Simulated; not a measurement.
# O4Cl2Cd2Bi2, r2SCAN: a self-consistent calculation at fixed positions

Program: an electronic-structure code (development build), plane waves with its own PAW datasets. The cell is disordered. It was generated, and needn't be a real material.

## Input

Lengths are in Å, energies in eV and positions fractional. Keys for the starting density, mixing and convergence are left out.

```yaml
crystal:
  lattice:
    - [5.784645, 0.246472, -1.208521]
    - [-0.312198, 6.440954, 1.012051]
    - [-0.452374, 0.234045, 5.529082]
  atoms:
    - { symbol: O, position: [0.210847, 0.254421, 0.905189] }
    - { symbol: O, position: [0.362118, 0.888155, 0.777896] }
    - { symbol: O, position: [0.802667, 0.506641, 0.500692] }
    - { symbol: O, position: [0.658056, 0.788376, 0.081697] }
    - { symbol: Cl, position: [0.469974, 0.456512, 0.1685] }
    - { symbol: Cl, position: [0.584114, 0.200696, 0.758953] }
    - { symbol: Cd, position: [0.259593, 0.559666, 0.547995] }
    - { symbol: Cd, position: [0.984435, 0.112852, 0.49378] }
    - { symbol: Bi, position: [0.911578, 0.49541, 0.005109] }
    - { symbol: Bi, position: [0.43856, 0.998698, 0.316445] }
kpoints:
  mp_grid: { grid: [3, 3, 4], shift: [0.0, 0.0, 0.0] }
magnetization:
  spin_polarized: false
scf:
  occupations: { method: fermi_dirac }
  lower_state_search: "off"
hamiltonian:
  pseudopotentials: { kind: paw }
  xc: r2scan
basis:
  ecutwfc: 500
```

## Result

- Free energy: -45787.0034 eV per cell, -4578.7003 eV per atom (its zero depends on the PAW datasets)
- Energy extrapolated to zero smearing: -45786.9012 eV per cell
- Valence electrons: 108
- k-points at the start of the run: 19
- Spin: not polarised

Electrons near each atom are the smooth valence density's integral over a sphere (radii in Å: O 0.95, Cl 1.28, Cd 1.40, Bi 1.40). The spheres may overlap, only waves up to 11 Å⁻¹ are summed, and the values aren't ionic charges.

| Atom | Electrons |
|---|---|
| O 1 | 5.43 |
| O 2 | 5.34 |
| O 3 | 5.36 |
| O 4 | 5.32 |
| Cl 5 | 6.11 |
| Cl 6 | 6.15 |
| Cd 7 | 18.46 |
| Cd 8 | 18.51 |
| Bi 9 | 12.46 |
| Bi 10 | 12.48 |

Long-wave Fourier components of the smooth valence density, as its integral over the cell times exp(-iG·r), in electrons:

| h k l | d, Å | Re | Im |
|---|---|---|---|
| 0 1 0 | 6.394 | -7.10 | -9.06 |
| 1 0 0 | 5.675 | 1.42 | -11.8 |
| 0 0 1 | 5.223 | -18.8 | 0.00 |
| 1 0 -1 | 4.525 | -15.7 | 8.27 |
| 0 1 1 | 4.504 | -4.44 | -1.35 |
| 1 1 0 | 4.287 | -4.78 | -10.3 |
| 1 -1 0 | 4.203 | -9.23 | 13.4 |
| 1 -1 -1 | 3.998 | 1.58 | -15.4 |
| 0 1 -1 | 3.703 | -9.91 | 8.69 |
| 1 1 -1 | 3.450 | -20.7 | -11.6 |
| 1 0 1 | 3.398 | -1.38 | 17.7 |
| 0 2 0 | 3.197 | 25.6 | -16.5 |
| 1 1 1 | 3.193 | -29.9 | 1.06 |
| 0 2 1 | 3.004 | -14.4 | 16.4 |

This state isn't known to be the ground state.
